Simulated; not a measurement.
# Si2Zr4, PBE: a self-consistent calculation at fixed positions

Program: an electronic-structure code (development build), plane waves with its own PAW datasets. The cell is strained, with displaced atoms. It was generated, and needn't be a real material.

## Input

Lengths are in Å, energies in eV and positions fractional. Keys for the starting density, mixing and convergence are left out.

```yaml
crystal:
  lattice:
    - [0.003874, 0.002742, 5.41035]
    - [3.323443, -3.324497, 2.705868]
    - [3.311325, 3.316252, -2.701123]
  atoms:
    - { symbol: Si, position: [0.231295, 0.006005, 0.011449] }
    - { symbol: Si, position: [0.718106, 0.005077, 0.03399] }
    - { symbol: Zr, position: [0.64639, 0.491184, 0.812847] }
    - { symbol: Zr, position: [0.150424, 0.217097, 0.536796] }
    - { symbol: Zr, position: [0.271192, 0.547455, 0.168051] }
    - { symbol: Zr, position: [0.813854, 0.851365, 0.480335] }
kpoints:
  mp_grid: { grid: [4, 4, 4], shift: [0.0, 0.5, 0.0] }
magnetization:
  spin_polarized: false
scf:
  occupations: { method: fermi_dirac }
  lower_state_search: "off"
hamiltonian:
  pseudopotentials: { kind: paw }
  xc: pbe
basis:
  ecutwfc: 420
```

## Result

- Free energy: -18010.8495 eV per cell, -3001.8083 eV per atom (its zero depends on the PAW datasets)
- Energy extrapolated to zero smearing: -18010.7891 eV per cell
- Valence electrons: 56
- k-points at the start of the run: 32
- Spin: not polarised

Electrons near each atom are the smooth valence density's integral over a sphere (radii in Å: Si 1.40, Zr 1.40). The spheres may overlap, only waves up to 11 Å⁻¹ are summed, and the values aren't ionic charges.

| Atom | Electrons |
|---|---|
| Si 1 | 3.59 |
| Si 2 | 3.67 |
| Zr 3 | 10.01 |
| Zr 4 | 10.02 |
| Zr 5 | 10.09 |
| Zr 6 | 10.13 |

Long-wave Fourier components of the smooth valence density, as its integral over the cell times exp(-iG·r), in electrons:

| h k l | d, Å | Re | Im |
|---|---|---|---|
| 0 1 0 | 4.700 | -5.27 | 0.43 |
| 0 0 1 | 4.689 | -4.76 | 0.67 |
| 1 0 0 | 4.197 | 1.77 | -0.74 |
| 1 1 0 | 4.196 | -1.14 | 2.23 |
| 1 1 -1 | 4.193 | -1.76 | -1.16 |
| 1 0 -1 | 4.190 | -0.14 | 0.25 |
| 0 1 -1 | 3.322 | -12.3 | 2.95 |
| 0 1 1 | 3.317 | -3.87 | 0.55 |
| 2 1 -1 | 2.705 | 18.4 | 3.30 |
| 1 -1 0 | 2.606 | 11.1 | 3.88 |
| 1 2 -1 | 2.605 | 12.7 | -2.73 |
| 1 2 0 | 2.605 | -15.8 | 2.89 |
| 1 0 1 | 2.603 | -12.3 | -3.23 |
| 1 -1 -1 | 2.603 | -16.2 | -5.97 |

This state isn't known to be the ground state.
